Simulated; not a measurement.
# Se6In4, BLYP: a self-consistent calculation at fixed positions

Program: an electronic-structure code (development build), plane waves with its own PAW datasets. The cell is a known structure type with other elements put in, then strained and with its atoms displaced. It was generated, and needn't be a real material.

## Input

Lengths are in Å, energies in eV and positions fractional. Keys for the starting density, mixing and convergence are left out.

```yaml
crystal:
  lattice:
    - [-0.029843, 7.390188, -0.080538]
    - [6.37314, -3.72099, 0.054884]
    - [4.100847, 0.058242, -6.806024]
  atoms:
    - { symbol: Se, position: [0.760928, 0.326852, 0.035165] }
    - { symbol: Se, position: [0.676814, 0.393476, 0.512303] }
    - { symbol: Se, position: [0.084128, 0.03325, 0.958313] }
    - { symbol: Se, position: [0.995642, 0.037609, 0.51721] }
    - { symbol: Se, position: [0.354069, 0.616116, 0.027961] }
    - { symbol: Se, position: [0.274529, 0.692623, 0.481325] }
    - { symbol: In, position: [0.462356, 0.113849, 0.880213] }
    - { symbol: In, position: [0.629095, 0.099104, 0.383526] }
    - { symbol: In, position: [0.097112, 0.399354, 0.898108] }
    - { symbol: In, position: [0.299368, 0.393789, 0.418394] }
kpoints:
  mp_grid: { grid: [3, 4, 3], shift: [0.5, 0.0, 0.5] }
magnetization:
  spin_polarized: false
scf:
  occupations: { method: fermi_dirac, width: 0.0429 }
  lower_state_search: "off"
hamiltonian:
  pseudopotentials: { kind: paw }
  xc: blyp
basis:
  ecutwfc: 420
```

## Result

- Free energy: -55338.3206 eV per cell, -5533.8321 eV per atom (its zero depends on the PAW datasets)
- Energy extrapolated to zero smearing: -55338.3206 eV per cell
- Valence electrons: 148
- k-points at the start of the run: 19
- Spin: not polarised

Electrons near each atom are the smooth valence density's integral over a sphere (radii in Å: Se 1.40, In 1.40). The spheres may overlap, only waves up to 11 Å⁻¹ are summed, and the values aren't ionic charges.

| Atom | Electrons |
|---|---|
| Se 1 | 15.25 |
| Se 2 | 14.95 |
| Se 3 | 15.03 |
| Se 4 | 15.19 |
| Se 5 | 15.10 |
| Se 6 | 15.03 |
| In 7 | 11.44 |
| In 8 | 11.52 |
| In 9 | 11.69 |
| In 10 | 11.72 |

Long-wave Fourier components of the smooth valence density, as its integral over the cell times exp(-iG·r), in electrons:

| h k l | d, Å | Re | Im |
|---|---|---|---|
| 0 0 1 | 6.814 | -1.77 | 0.41 |
| 1 -1 0 | 6.169 | -13.6 | 10.5 |
| 1 0 0 | 6.066 | -1.87 | -16.7 |
| 0 1 1 | 6.032 | 2.13 | 0.20 |
| 0 1 0 | 5.453 | -5.63 | -30.7 |
| 1 0 1 | 5.423 | 12.0 | 3.28 |
| 1 -1 -1 | 5.358 | -14.1 | -3.28 |
| 1 -1 1 | 4.056 | 1.58 | 7.49 |
| 1 0 -1 | 3.971 | 0.34 | -15.1 |
| 0 1 2 | 3.940 | 5.76 | 1.77 |
| 2 -1 0 | 3.694 | 66.8 | -10.6 |
| 1 -2 -1 | 3.688 | 6.73 | -58.5 |
| 1 1 1 | 3.664 | -4.04 | -27.1 |
| 0 1 -1 | 3.474 | -3.99 | -11.3 |

This state isn't known to be the ground state.
